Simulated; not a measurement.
# Pd3Ca3Bi3, r2SCAN: a self-consistent calculation at fixed positions

Program: an electronic-structure code (development build), plane waves with its own PAW datasets. The cell is a known structure type with other elements put in, then strained and with its atoms displaced. It was generated, and needn't be a real material.

## Input

Lengths are in Å, energies in eV and positions fractional. Keys for the starting density, mixing and convergence are left out.

```yaml
crystal:
  lattice:
    - [7.872982, 0.164977, 0.122192]
    - [-3.793617, 6.583732, -0.138053]
    - [0.060481, -0.043983, 4.012625]
  atoms:
    - { symbol: Pd, position: [0.353089, 0.710016, 0.010682] }
    - { symbol: Pd, position: [0.660541, 0.32581, 0.966647] }
    - { symbol: Ca, position: [0.615622, 0.018745, 0.476535] }
    - { symbol: Ca, position: [0.379747, 0.376545, 0.515184] }
    - { symbol: Ca, position: [0.988536, 0.576921, 0.522918] }
    - { symbol: Bi, position: [0.279864, 0.027294, 0.972614] }
    - { symbol: Bi, position: [0.747895, 0.746135, 0.987879] }
    - { symbol: Bi, position: [0.99555, 0.263969, 0.013806] }
    - { symbol: Pd, position: [0.007567, 0.978096, 0.511554] }
kpoints:
  mp_grid: { grid: [3, 3, 5], shift: [0.0, 0.0, 0.0] }
magnetization:
  spin_polarized: false
scf:
  occupations: { method: gaussian, width: 0.1796 }
  lower_state_search: "off"
hamiltonian:
  pseudopotentials: { kind: paw }
  xc: r2scan
basis:
  ecutwfc: 500
```

## Result

- Free energy: -63661.5899 eV per cell, -7073.5100 eV per atom (its zero depends on the PAW datasets)
- Energy extrapolated to zero smearing: -63661.5515 eV per cell
- Valence electrons: 129
- k-points at the start of the run: 23
- Spin: not polarised

Electrons near each atom are the smooth valence density's integral over a sphere (radii in Å: Pd 1.40, Ca 1.40, Bi 1.40). The spheres may overlap, only waves up to 11 Å⁻¹ are summed, and the values aren't ionic charges.

| Atom | Electrons |
|---|---|
| Pd 1 | 17.27 |
| Pd 2 | 17.37 |
| Ca 3 | 8.49 |
| Ca 4 | 8.46 |
| Ca 5 | 8.47 |
| Bi 6 | 13.05 |
| Bi 7 | 12.96 |
| Bi 8 | 12.99 |
| Pd 9 | 17.41 |

Long-wave Fourier components of the smooth valence density, as the integral over the cell of the density times exp(-iG·r), in electrons:

| h k l | d, Å | Re | Im |
|---|---|---|---|
| 1 0 0 | 6.903 | 4.05 | 1.05 |
| 0 1 0 | 6.660 | 10.8 | -1.62 |
| 1 -1 0 | 6.649 | 3.04 | -4.32 |
| 0 0 1 | 4.010 | 23.9 | 5.31 |
| 1 1 0 | 3.940 | 15.8 | -8.29 |
| 2 -1 0 | 3.932 | 21.0 | 4.49 |
| 1 -2 0 | 3.797 | 23.4 | -7.42 |
| 1 -1 1 | 3.494 | -8.69 | 2.85 |
| 1 0 1 | 3.491 | -18.5 | 1.32 |
| 0 1 -1 | 3.472 | -12.1 | 0.86 |
| 2 0 0 | 3.452 | 2.51 | 4.07 |
| 1 0 -1 | 3.445 | -16.1 | 1.17 |
| 0 1 1 | 3.401 | -8.43 | -0.43 |
| 1 -1 -1 | 3.377 | -21.5 | -0.03 |

This state isn't known to be the ground state.
